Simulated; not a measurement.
# Ga4Sc2, PBE: a self-consistent calculation at fixed positions

Program: an electronic-structure code (development build), plane waves with its own PAW datasets. The cell is strained, with displaced atoms. It was generated, and needn't be a real material.

## Input

Lengths are in Å, energies in eV and positions fractional. Keys for the starting density, mixing and convergence are left out.

```yaml
crystal:
  lattice:
    - [-2.058472, 3.266963, 3.919857]
    - [4.10181, -0.001107, -0.006991]
    - [2.056703, 3.267592, -3.921308]
  atoms:
    - { symbol: Ga, position: [0.234225, 0.174047, 0.878042] }
    - { symbol: Ga, position: [0.633702, 0.195211, 0.283856] }
    - { symbol: Ga, position: [0.823091, 0.874998, 0.12042] }
    - { symbol: Ga, position: [0.392139, 0.843844, 0.69627] }
    - { symbol: Sc, position: [0.816256, 0.546255, 0.706899] }
    - { symbol: Sc, position: [0.190274, 0.453883, 0.317608] }
kpoints:
  mp_grid: { grid: [4, 5, 4], shift: [0.0, 0.5, 0.0] }
magnetization:
  spin_polarized: false
scf:
  occupations: { method: gaussian, width: 0.1493 }
  lower_state_search: "off"
hamiltonian:
  pseudopotentials: { kind: paw }
  xc: pbe
basis:
  ecutwfc: 420
```

## Result

- Free energy: -19406.8936 eV per cell, -3234.4823 eV per atom (its zero depends on the PAW datasets)
- Energy extrapolated to zero smearing: -19406.8710 eV per cell
- Valence electrons: 74
- k-points at the start of the run: 42
- Spin: not polarised

Electrons near each atom are the smooth valence density's integral over a sphere (radii in Å: Ga 1.40, Sc 1.40). The spheres may overlap, only waves up to 11 Å⁻¹ are summed, and the values aren't ionic charges.

| Atom | Electrons |
|---|---|
| Ga 1 | 12.30 |
| Ga 2 | 12.28 |
| Ga 3 | 12.29 |
| Ga 4 | 12.29 |
| Sc 5 | 9.54 |
| Sc 6 | 9.58 |

Long-wave Fourier components of the smooth valence density, as its integral over the cell times exp(-iG·r), in electrons:

| h k l | d, Å | Re | Im |
|---|---|---|---|
| 0 0 1 | 5.019 | 4.16 | 0.16 |
| 1 0 0 | 5.017 | -3.34 | 0.08 |
| 1 0 -1 | 3.917 | -7.65 | 3.80 |
| 1 -1 -1 | 3.639 | 7.35 | -1.27 |
| 0 1 0 | 3.629 | 6.62 | -2.93 |
| 1 -1 0 | 3.475 | -1.56 | -1.21 |
| 0 1 1 | 3.473 | 0.70 | -1.77 |
| 1 0 1 | 3.267 | 19.1 | -1.85 |
| 2 -1 -1 | 2.603 | -18.1 | 2.05 |
| 1 -1 -2 | 2.603 | 13.3 | 0.37 |
| 0 1 -1 | 2.596 | 16.5 | -1.43 |
| 1 1 0 | 2.595 | -11.9 | 2.53 |
| 0 0 2 | 2.510 | -21.1 | -0.48 |
| 2 0 0 | 2.509 | -19.6 | 5.06 |

This state isn't known to be the ground state.
